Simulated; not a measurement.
# Sm2Cs2Te6Zn2, RPBE: a self-consistent calculation at fixed positions

Program: an electronic-structure code (development build), plane waves with its own PAW datasets. The cell is a known structure type with other elements put in, at an estimated volume. It was generated, and needn't be a real material.

## Input

Lengths are in Å, energies in eV and positions fractional. Keys for the starting density, mixing and convergence are left out.

```yaml
crystal:
  lattice:
    - [4.327483, 0.0, 0.0]
    - [2.163742, -8.128156, 0.0]
    - [0.0, 0.0, -11.456711]
  atoms:
    - { symbol: Sm, position: [0.0, 0.0, 0.0] }
    - { symbol: Sm, position: [0.0, 0.0, 0.5] }
    - { symbol: Cs, position: [0.74053, 0.51894, 0.75] }
    - { symbol: Cs, position: [0.25947, 0.48106, 0.25] }
    - { symbol: Te, position: [0.37981, 0.24038, 0.93795] }
    - { symbol: Te, position: [0.62019, 0.75962, 0.43795] }
    - { symbol: Te, position: [0.62019, 0.75962, 0.06205] }
    - { symbol: Te, position: [0.37981, 0.24038, 0.56205] }
    - { symbol: Te, position: [0.05473, 0.89054, 0.75] }
    - { symbol: Te, position: [0.94527, 0.10946, 0.25] }
    - { symbol: Zn, position: [0.45985, 0.0803, 0.75] }
    - { symbol: Zn, position: [0.54015, 0.9197, 0.25] }
kpoints:
  mp_grid: { grid: [4, 3, 2], shift: [0.0, 0.0, 0.0] }
magnetization:
  spin_polarized: false
scf:
  occupations: { method: fermi_dirac }
  lower_state_search: "off"
hamiltonian:
  pseudopotentials: { kind: paw }
  xc: rpbe
basis:
  ecutwfc: 420
```

## Result

- Free energy: -76455.4906 eV per cell, -6371.2909 eV per atom (its zero depends on the PAW datasets)
- Energy extrapolated to zero smearing: -76454.7244 eV per cell
- Valence electrons: 170
- k-points at the start of the run: 14
- Spin: not polarised

Electrons near each atom are the smooth valence density's integral over a sphere (radii in Å: Sm 1.40, Cs 1.40, Te 1.40, Zn 1.40). The spheres may overlap, only waves up to 11 Å⁻¹ are summed, and the values aren't ionic charges.

| Atom | Electrons |
|---|---|
| Sm 1 | 13.79 |
| Sm 2 | 13.79 |
| Cs 3 | 6.71 |
| Cs 4 | 6.71 |
| Te 5 | 14.28 |
| Te 6 | 14.28 |
| Te 7 | 14.28 |
| Te 8 | 14.28 |
| Te 9 | 14.32 |
| Te 10 | 14.32 |
| Zn 11 | 11.42 |
| Zn 12 | 11.42 |

Long-wave Fourier components of the smooth valence density, as its integral over the cell times exp(-iG·r), in electrons:

| h k l | d, Å | Re | Im |
|---|---|---|---|
| 0 1 0 | 8.128 | 59.9 | 0.00 |
| 0 1 1 | 6.629 | 12.5 | 0.00 |
| 0 1 -1 | 6.629 | -12.5 | 0.00 |
| 0 0 2 | 5.728 | 3.72 | 0.00 |
| 0 1 2 | 4.682 | -0.24 | 0.00 |
| 0 1 -2 | 4.682 | -0.24 | 0.00 |
| 1 1 0 | 4.182 | -9.37 | 0.00 |
| 1 0 0 | 4.182 | -9.37 | 0.00 |
| 0 2 0 | 4.064 | -0.68 | 0.00 |
| 1 1 1 | 3.928 | -15.4 | 0.00 |
| 1 1 -1 | 3.928 | 15.4 | 0.00 |
| 1 0 1 | 3.928 | 15.4 | 0.00 |
| 1 0 -1 | 3.928 | -15.4 | 0.00 |
| 0 2 1 | 3.830 | -2.17 | 0.00 |

This state isn't known to be the ground state.
